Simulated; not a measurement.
# O4V2, PBE: a self-consistent calculation at fixed positions

Program: an electronic-structure code (development build), plane waves with its own PAW datasets. The cell is a known structure type with other elements put in, at an estimated volume. It was generated, and needn't be a real material.

## Input

Lengths are in Å, energies in eV and positions fractional. Keys for the starting density, mixing and convergence are left out.

```yaml
crystal:
  lattice:
    - [4.779513, 0.0, 0.0]
    - [0.0, 4.779513, 0.0]
    - [0.0, 0.0, 2.774253]
  atoms:
    - { symbol: O, position: [0.3018, 0.3018, 0.0] }
    - { symbol: O, position: [0.1982, 0.8018, 0.5] }
    - { symbol: O, position: [0.6982, 0.6982, 0.0] }
    - { symbol: O, position: [0.8018, 0.1982, 0.5] }
    - { symbol: V, position: [0.0, 0.0, 0.0] }
    - { symbol: V, position: [0.5, 0.5, 0.5] }
kpoints:
  mp_grid: { grid: [4, 4, 6], shift: [0.0, 0.0, 0.5] }
magnetization:
  spin_polarized: false
scf:
  occupations: { method: methfessel_paxton, width: 0.1951 }
  lower_state_search: "off"
hamiltonian:
  pseudopotentials: { kind: paw }
  xc: pbe
basis:
  ecutwfc: 420
```

## Result

- Free energy: -8098.3771 eV per cell, -1349.7295 eV per atom (its zero depends on the PAW datasets)
- Energy extrapolated to zero smearing: -8098.3778 eV per cell
- Valence electrons: 50
- k-points at the start of the run: 18
- Spin: not polarised

Electrons near each atom are the smooth valence density's integral over a sphere (radii in Å: O 0.95, V 1.40). The spheres may overlap, only waves up to 11 Å⁻¹ are summed, and the values aren't ionic charges.

| Atom | Electrons |
|---|---|
| O 1 | 5.69 |
| O 2 | 5.69 |
| O 3 | 5.69 |
| O 4 | 5.69 |
| V 5 | 13.09 |
| V 6 | 13.09 |

Long-wave Fourier components of the smooth valence density, as its integral over the cell times exp(-iG·r), in electrons:

| h k l | d, Å | Re | Im |
|---|---|---|---|
| 1 1 0 | 3.380 | 19.5 | 0.00 |
| 1 -1 0 | 3.380 | 19.5 | 0.00 |
| 0 1 1 | 2.399 | 8.89 | 0.00 |
| 0 1 -1 | 2.399 | 8.89 | 0.00 |
| 1 0 1 | 2.399 | 8.89 | 0.00 |
| 1 0 -1 | 2.399 | 8.89 | 0.00 |
| 0 2 0 | 2.390 | 1.87 | 0.00 |
| 2 0 0 | 2.390 | 1.87 | 0.00 |
| 1 1 1 | 2.144 | -11.8 | 0.00 |
| 1 1 -1 | 2.144 | -11.8 | 0.00 |
| 1 -1 1 | 2.144 | 11.8 | 0.00 |
| 1 -1 -1 | 2.144 | 11.8 | 0.00 |
| 1 2 0 | 2.138 | 7.68 | 0.00 |
| 1 -2 0 | 2.138 | -7.68 | 0.00 |

This state isn't known to be the ground state.
